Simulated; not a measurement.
# As4YClPb2, r2SCAN: a self-consistent calculation at fixed positions

Program: an electronic-structure code (development build), plane waves with its own PAW datasets. The cell is a slab in vacuum. It was generated, and needn't be a real material.

## Input

Lengths are in Å, energies in eV and positions fractional. Keys for the starting density, mixing and convergence are left out.

```yaml
crystal:
  lattice:
    - [4.109346, 0.0, 0.0]
    - [-0.458427, -9.971138, 0.0]
    - [0.0, 0.0, 19.32790752]
  atoms:
    - { symbol: As, position: [0.532851, 0.853983, 0.55523739] }
    - { symbol: As, position: [0.032295, 0.854025, 0.44147722] }
    - { symbol: As, position: [0.497302, 0.163422, 0.55217162] }
    - { symbol: As, position: [0.03195, 0.156773, 0.43977859] }
    - { symbol: "Y", position: [0.000795, 0.006997, 0.56022141] }
    - { symbol: Cl, position: [0.015717, 0.507335, 0.5527941] }
    - { symbol: Pb, position: [0.475431, 0.721007, 0.44893267] }
    - { symbol: Pb, position: [0.491876, 0.289387, 0.44388413] }
kpoints:
  mp_grid: { grid: [5, 2, 1], shift: [0.0, 0.5, 0.0] }
magnetization:
  spin_polarized: false
scf:
  occupations: { method: cold, width: 0.1342 }
  lower_state_search: "off"
hamiltonian:
  pseudopotentials: { kind: paw }
  xc: r2scan
efield:
  axis: 3
  dipole_correction: true
basis:
  ecutwfc: 500
```

## Result

- Free energy: -48237.1657 eV per cell, -6029.6457 eV per atom (its zero depends on the PAW datasets)
- Energy extrapolated to zero smearing: -48237.1583 eV per cell
- Valence electrons: 106
- k-points at the start of the run: 5
- Spin: not polarised

Electrons near each atom are the smooth valence density's integral over a sphere (radii in Å: As 1.40, Y 1.40, Cl 1.28, Pb 1.40). The spheres may overlap, only waves up to 11 Å⁻¹ are summed, and the values aren't ionic charges.

| Atom | Electrons |
|---|---|
| As 1 | 14.31 |
| As 2 | 14.31 |
| As 3 | 14.26 |
| As 4 | 14.35 |
| Y 5 | 9.36 |
| Cl 6 | 6.10 |
| Pb 7 | 12.32 |
| Pb 8 | 12.36 |

Long-wave Fourier components of the smooth valence density, as its integral over the cell times exp(-iG·r), in electrons:

| h k l | d, Å | Re | Im |
|---|---|---|---|
| 0 0 1 | 19.328 | -98.1 | -3.80 |
| 0 1 0 | 9.971 | 30.5 | -1.39 |
| 0 0 2 | 9.664 | 76.3 | 6.70 |
| 0 1 1 | 8.861 | -28.6 | 3.53 |
| 0 1 -1 | 8.861 | -27.6 | -1.16 |
| 0 1 2 | 6.939 | 22.3 | -4.94 |
| 0 1 -2 | 6.939 | 20.8 | 3.65 |
| 0 0 3 | 6.443 | -46.1 | -8.10 |
| 0 1 3 | 5.411 | -13.0 | 5.49 |
| 0 1 -3 | 5.411 | -11.8 | -5.61 |
| 0 2 0 | 4.986 | -23.3 | 1.66 |
| 0 0 4 | 4.832 | 14.1 | 7.88 |
| 0 2 1 | 4.828 | 22.2 | 9.47 |
| 0 2 -1 | 4.828 | 21.2 | -12.4 |

This state isn't known to be the ground state.
